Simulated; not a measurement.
# Zn2Li2, PBE: a self-consistent calculation at fixed positions

Program: an electronic-structure code (development build), plane waves with its own PAW datasets. The cell matches entry 1522318 of the Crystallography Open Database, at 0.997 times its volume per atom.

## Input

Lengths are in Å, energies in eV and positions fractional. Keys for the starting density, mixing and convergence are left out.

```yaml
crystal:
  lattice:
    - [0.0, 3.113432, 3.113432]
    - [3.113432, 0.0, 3.113432]
    - [3.113432, 3.113432, 0.0]
  atoms:
    - { symbol: Zn, position: [0.5, 0.5, 0.5] }
    - { symbol: Zn, position: [0.75, 0.75, 0.75] }
    - { symbol: Li, position: [0.0, 0.0, 0.0] }
    - { symbol: Li, position: [0.25, 0.25, 0.25] }
kpoints:
  mp_grid: { grid: [5, 5, 5], shift: [0.0, 0.0, 0.0] }
magnetization:
  spin_polarized: false
scf:
  occupations: { method: fermi_dirac }
  lower_state_search: "off"
hamiltonian:
  pseudopotentials: { kind: paw }
  xc: pbe
basis:
  ecutwfc: 420
```

## Result

- Free energy: -7048.3167 eV per cell, -1762.0792 eV per atom (its zero depends on the PAW datasets)
- Energy extrapolated to zero smearing: -7048.2922 eV per cell
- Valence electrons: 30
- k-points at the start of the run: 10
- Spin: not polarised

Electrons near each atom are the smooth valence density's integral over a sphere (radii in Å: Zn 1.40, Li 1.40). The spheres may overlap, only waves up to 11 Å⁻¹ are summed, and the values aren't ionic charges.

| Atom | Electrons |
|---|---|
| Zn 1 | 11.17 |
| Zn 2 | 11.17 |
| Li 3 | 2.73 |
| Li 4 | 2.73 |

Long-wave Fourier components of the smooth valence density, as its integral over the cell times exp(-iG·r), in electrons:

| h k l | d, Å | Re | Im |
|---|---|---|---|
| 0 0 1 | 3.595 | -7.18 | 7.18 |
| 0 1 0 | 3.595 | -7.18 | 7.18 |
| 1 0 0 | 3.595 | -7.18 | 7.18 |
| 1 1 1 | 3.595 | -7.18 | -7.18 |
| 1 2 1 | 2.201 | 16.8 | 0.00 |
| 2 1 1 | 2.201 | 16.8 | 0.00 |
| 0 1 -1 | 2.201 | 16.8 | 0.00 |
| 1 0 -1 | 2.201 | 16.8 | 0.00 |
| 1 1 2 | 2.201 | 16.8 | 0.00 |
| 1 -1 0 | 2.201 | 16.8 | 0.00 |
| 0 1 2 | 1.877 | -4.57 | -4.57 |
| 0 2 1 | 1.877 | -4.57 | -4.57 |
| 1 0 2 | 1.877 | -4.57 | -4.57 |
| 1 1 -1 | 1.877 | -4.57 | 4.57 |

This state isn't known to be the ground state.
